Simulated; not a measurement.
# N4Be4Ca2, a composed functional: a self-consistent calculation at fixed positions

Program: an electronic-structure code (development build), plane waves with its own PAW datasets. The cell is strained, with displaced atoms. It was generated, and needn't be a real material. It carries a charge of -1 e.

## Input

Lengths are in Å, energies in eV and positions fractional. Keys for the starting density, mixing and convergence are left out.

```yaml
crystal:
  lattice:
    - [-2.808103, 2.734447, 3.38012]
    - [2.915079, -2.786531, 3.508703]
    - [2.737752, 2.71618, -3.422224]
  atoms:
    - { symbol: "N", position: [0.392048, 0.849987, 0.175113] }
    - { symbol: "N", position: [0.76863, 0.668023, 0.495854] }
    - { symbol: "N", position: [0.728857, 0.19029, 0.903992] }
    - { symbol: "N", position: [0.163969, 0.330331, 0.455323] }
    - { symbol: Be, position: [0.879078, 0.387321, 0.290339] }
    - { symbol: Be, position: [0.367971, 0.135357, 0.522825] }
    - { symbol: Be, position: [0.160408, 0.62361, 0.784825] }
    - { symbol: Be, position: [0.566678, 0.893032, 0.480485] }
    - { symbol: Ca, position: [0.284369, 0.264554, 0.015534] }
    - { symbol: Ca, position: [0.78383, 0.744919, 0.020556] }
kpoints:
  mp_grid: { grid: [3, 2, 3], shift: [0, 0, 0] }
magnetization:
  spin_polarized: false
scf:
  occupations: { method: fermi_dirac, width: 0.051 }
hamiltonian:
  pseudopotentials: { kind: paw }
  xc:
    exchange: hjs_pbesol
    correlation: pbesol
    exx: { coeff: 0.31, omega: 0.18 }
total_charge: -1
basis:
  ecutwfc: 420
```

## Result

The hybrid ran on the mesh above. Its free energy and density were then corrected to a 4×4×5 mesh, by adding the change that a PBEsol run showed between the two meshes.

- Free energy: -5490.5049 eV per cell, -549.0505 eV per atom (its zero depends on the PAW datasets)
- Valence electrons: 49
- k-points at the start of the run: 10
- Spin: not polarised

Electrons near each atom are the smooth valence density's integral over a sphere (radii in Å: N 1.02, Be 1.31, Ca 1.40). The spheres may overlap, only waves up to 11 Å⁻¹ are summed, and the values aren't ionic charges.

| Atom | Electrons |
|---|---|
| N 1 | 5.30 |
| N 2 | 4.96 |
| N 3 | 5.05 |
| N 4 | 5.14 |
| Be 5 | 4.57 |
| Be 6 | 3.25 |
| Be 7 | 3.39 |
| Be 8 | 4.83 |
| Ca 9 | 8.70 |
| Ca 10 | 8.64 |

Long-wave Fourier components of the smooth valence density, as the integral over the cell of the density times exp(-iG·r), in electrons:

| h k l | d, Å | Re | Im |
|---|---|---|---|
| 0 1 0 | 4.434 | -0.99 | -0.54 |
| 0 1 -1 | 4.304 | 0.74 | -0.95 |
| 1 0 -1 | 4.304 | 0.72 | -0.25 |
| 1 0 0 | 4.243 | -1.61 | 1.67 |
| 1 -1 0 | 3.972 | 8.64 | 0.75 |
| 0 0 1 | 3.874 | 8.69 | -4.16 |
| 1 1 -1 | 3.443 | 5.58 | 0.47 |
| 1 -1 -1 | 2.825 | 1.14 | -1.04 |
| 1 -1 1 | 2.724 | 2.84 | -2.09 |
| 0 2 -1 | 2.644 | -14.7 | -1.02 |
| 1 1 0 | 2.587 | -13.2 | -0.78 |
| 2 0 -1 | 2.561 | -10.3 | 7.44 |
| 1 1 -2 | 2.560 | -11.2 | 0.57 |
| 1 -2 0 | 2.405 | -8.41 | -0.42 |

This state isn't known to be the ground state.
